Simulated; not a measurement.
# Si2LuPt2, r2SCAN: a self-consistent calculation at fixed positions

Program: an electronic-structure code (development build), plane waves with its own PAW datasets. The cell is a slab in vacuum. It was generated, and needn't be a real material.

## Input

Lengths are in Å, energies in eV and positions fractional. Keys for the starting density, mixing and convergence are left out.

```yaml
crystal:
  lattice:
    - [4.091217, 0.0, 0.0]
    - [2.014425, 5.452288, 0.0]
    - [0.0, 0.0, 11.604856]
  atoms:
    - { symbol: Si, position: [0.234698, 0.506284, 0.280526] }
    - { symbol: Si, position: [0.586208, 0.771608, 0.036786] }
    - { symbol: Lu, position: [0.930346, 0.159951, 0.169334] }
    - { symbol: Pt, position: [0.211875, 0.577246, 0.079489] }
    - { symbol: Pt, position: [0.638401, 0.715231, 0.238956] }
kpoints:
  mp_grid: { grid: [5, 4, 1], shift: [0.5, 0.0, 0.0] }
magnetization:
  spin_polarized: false
scf:
  occupations: { method: gaussian, width: 0.0273 }
  lower_state_search: "off"
hamiltonian:
  pseudopotentials: { kind: paw }
  xc: r2scan
basis:
  ecutwfc: 500
```

## Result

- Free energy: -41095.5751 eV per cell, -8219.1150 eV per atom (its zero depends on the PAW datasets)
- Energy extrapolated to zero smearing: -41095.5736 eV per cell
- Valence electrons: 69
- k-points at the start of the run: 11
- Spin: not polarised

Electrons near each atom are the smooth valence density's integral over a sphere (radii in Å: Si 1.40, Lu 1.40, Pt 1.40). The spheres may overlap, only waves up to 11 Å⁻¹ are summed, and the values aren't ionic charges.

| Atom | Electrons |
|---|---|
| Si 1 | 3.53 |
| Si 2 | 3.56 |
| Lu 3 | 22.60 |
| Pt 4 | 17.22 |
| Pt 5 | 17.18 |

Long-wave Fourier components of the smooth valence density, as its integral over the cell times exp(-iG·r), in electrons:

| h k l | d, Å | Re | Im |
|---|---|---|---|
| 0 0 1 | 11.605 | 31.0 | -51.1 |
| 0 0 2 | 5.802 | -18.7 | -34.1 |
| 0 1 0 | 5.452 | -7.64 | 6.61 |
| 0 1 1 | 4.935 | -2.63 | 2.75 |
| 0 1 -1 | 4.935 | -8.27 | -1.19 |
| 0 1 2 | 3.973 | -13.2 | 1.45 |
| 0 1 -2 | 3.973 | -0.90 | 0.23 |
| 0 0 3 | 3.868 | -19.0 | 1.10 |
| 1 0 0 | 3.838 | 10.6 | 4.51 |
| 1 1 0 | 3.823 | 10.2 | -7.61 |
| 1 0 1 | 3.644 | 18.3 | -13.1 |
| 1 0 -1 | 3.644 | -0.38 | 2.68 |
| 1 1 1 | 3.631 | -2.80 | -3.54 |
| 1 1 -1 | 3.631 | 20.6 | 11.0 |

This state isn't known to be the ground state.
